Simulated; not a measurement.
# Sb4S4Ni4, a composed functional +U: a self-consistent calculation at fixed positions

Program: an electronic-structure code (development build), plane waves with its own PAW datasets. The cell is disordered. It was generated, and needn't be a real material.

## Input

Lengths are in Å, energies in eV and positions fractional. Keys for the starting density, mixing and convergence are left out.

```yaml
crystal:
  lattice:
    - [6.66688, 0.423655, -1.299395]
    - [-0.248554, 6.551015, -0.605796]
    - [-0.258184, -0.793097, 5.127588]
  atoms:
    - { symbol: Sb, position: [0.613839, 0.098692, 0.01159] }
    - { symbol: Sb, position: [0.31917, 0.651442, 0.605156] }
    - { symbol: Sb, position: [0.005933, 0.869706, 0.990827] }
    - { symbol: Sb, position: [0.713459, 0.509449, 0.482739] }
    - { symbol: S, position: [0.050703, 0.401663, 0.20795] }
    - { symbol: S, position: [0.343179, 0.480123, 0.024028] }
    - { symbol: S, position: [0.386379, 0.264922, 0.351886] }
    - { symbol: S, position: [0.932979, 0.822553, 0.452201] }
    - { symbol: Ni, position: [0.671053, 0.653685, 0.013464] }
    - { symbol: Ni, position: [0.567226, 0.930958, 0.446416] }
    - { symbol: Ni, position: [0.880593, 0.190986, 0.728167] }
    - { symbol: Ni, position: [0.241417, 0.071777, 0.634504] }
kpoints:
  mp_grid: { grid: [3, 3, 4], shift: [0.0, 0.0, 0.5] }
magnetization:
  spin_polarized: false
scf:
  occupations: { method: fermi_dirac }
  lower_state_search: "off"
hamiltonian:
  pseudopotentials: { kind: paw }
  xc: { exchange: r2scan, correlation: pbe }
  hubbard:
    projectors: all-electron-ortho-atomic
    sites: [{ species: Ni, l: d, u_eff: 2.67 }]
basis:
  ecutwfc: 500
```

## Result

- Free energy: -52985.6664 eV per cell, -4415.4722 eV per atom (its zero depends on the PAW datasets)
- Energy extrapolated to zero smearing: -52985.5524 eV per cell
- Valence electrons: 156
- k-points at the start of the run: 18
- Spin: not polarised

Electrons near each atom are the smooth valence density's integral over a sphere (radii in Å: Sb 1.40, S 1.32, Ni 1.38). The spheres may overlap, only waves up to 11 Å⁻¹ are summed, and the values aren't ionic charges.

| Atom | Electrons |
|---|---|
| Sb 1 | 13.00 |
| Sb 2 | 13.03 |
| Sb 3 | 12.98 |
| Sb 4 | 13.04 |
| S 5 | 5.29 |
| S 6 | 5.32 |
| S 7 | 5.47 |
| S 8 | 5.49 |
| Ni 9 | 17.51 |
| Ni 10 | 17.44 |
| Ni 11 | 17.41 |
| Ni 12 | 17.38 |

Eigenvalues of the Hubbard occupation matrices (for one spin):

- Ni 9 3d: 0.82 0.89 0.91 0.93 0.96
- Ni 10 3d: 0.83 0.89 0.91 0.93 0.97
- Ni 11 3d: 0.78 0.88 0.94 0.95 0.97
- Ni 12 3d: 0.83 0.89 0.92 0.94 0.95

Long-wave Fourier components of the smooth valence density, as its integral over the cell times exp(-iG·r), in electrons:

| h k l | d, Å | Re | Im |
|---|---|---|---|
| 1 0 0 | 6.594 | -12.7 | 18.4 |
| 0 1 0 | 6.389 | 18.6 | 7.14 |
| 0 0 1 | 4.890 | -10.7 | 17.5 |
| 1 -1 0 | 4.630 | 7.22 | 3.48 |
| 1 1 0 | 4.548 | -0.56 | -15.7 |
| 1 0 -1 | 4.486 | 1.05 | 3.18 |
| 0 1 -1 | 4.424 | -17.3 | -8.05 |
| 1 1 -1 | 4.089 | -10.5 | -5.13 |
| 1 0 1 | 3.537 | 17.8 | 29.4 |
| 0 1 1 | 3.502 | 5.84 | 16.7 |
| 1 -1 1 | 3.364 | 9.50 | -4.21 |
| 1 -1 -1 | 3.360 | 20.5 | -1.68 |
| 2 0 0 | 3.297 | -11.6 | -10.8 |
| 0 2 0 | 3.194 | 10.2 | -26.1 |

This state isn't known to be the ground state.
